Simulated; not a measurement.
# W2Y4, a composed functional: a self-consistent calculation at fixed positions

Program: an electronic-structure code (development build), plane waves with its own PAW datasets. The cell is a known structure type with other elements put in, at an estimated volume. It was generated, and needn't be a real material.

## Input

Lengths are in Å, energies in eV and positions fractional. Keys for the starting density, mixing and convergence are left out.

```yaml
crystal:
  lattice:
    - [0.0, 4.07895, 4.07895]
    - [4.07895, 0.0, 4.07895]
    - [4.07895, 4.07895, 0.0]
  atoms:
    - { symbol: W, position: [0.0, 0.0, 0.0] }
    - { symbol: W, position: [0.25, 0.25, 0.25] }
    - { symbol: "Y", position: [0.625, 0.625, 0.625] }
    - { symbol: "Y", position: [0.125, 0.625, 0.625] }
    - { symbol: "Y", position: [0.625, 0.625, 0.125] }
    - { symbol: "Y", position: [0.625, 0.125, 0.625] }
kpoints:
  mp_grid: { grid: [4, 4, 4], shift: [0.0, 0.0, 0.0] }
magnetization:
  spin_polarized: false
scf:
  occupations: { method: gaussian, width: 0.0128 }
  lower_state_search: "off"
hamiltonian:
  pseudopotentials: { kind: paw }
  xc: { exchange: { rpbe: 0.48, rpw86: 0.52 }, correlation: lda }
basis:
  ecutwfc: 420
```

## Result

- Free energy: -36684.2864 eV per cell, -6114.0477 eV per atom (its zero depends on the PAW datasets)
- Energy extrapolated to zero smearing: -36684.2852 eV per cell
- Valence electrons: 72
- k-points at the start of the run: 8
- Spin: not polarised

Electrons near each atom are the smooth valence density's integral over a sphere (radii in Å: W 1.40, Y 1.40). The spheres may overlap, only waves up to 11 Å⁻¹ are summed, and the values aren't ionic charges.

| Atom | Electrons |
|---|---|
| W 1 | 12.03 |
| W 2 | 12.03 |
| Y 3 | 9.33 |
| Y 4 | 9.33 |
| Y 5 | 9.33 |
| Y 6 | 9.33 |

Long-wave Fourier components of the smooth valence density, as its integral over the cell times exp(-iG·r), in electrons:

| h k l | d, Å | Re | Im |
|---|---|---|---|
| 0 0 1 | 4.710 | -0.51 | 0.51 |
| 0 1 0 | 4.710 | -0.51 | 0.51 |
| 1 0 0 | 4.710 | -0.51 | 0.51 |
| 1 1 1 | 4.710 | -0.51 | -0.51 |
| 0 1 -1 | 2.884 | 14.0 | 0.00 |
| 1 0 -1 | 2.884 | 14.0 | 0.00 |
| 1 1 2 | 2.884 | 14.0 | 0.00 |
| 1 2 1 | 2.884 | 14.0 | 0.00 |
| 1 -1 0 | 2.884 | 14.0 | 0.00 |
| 2 1 1 | 2.884 | 14.0 | 0.00 |
| 0 1 2 | 2.460 | 11.2 | 11.2 |
| 0 2 1 | 2.460 | 11.2 | 11.2 |
| 1 0 2 | 2.460 | 11.2 | 11.2 |
| 1 1 -1 | 2.460 | 11.2 | -11.2 |

This state isn't known to be the ground state.
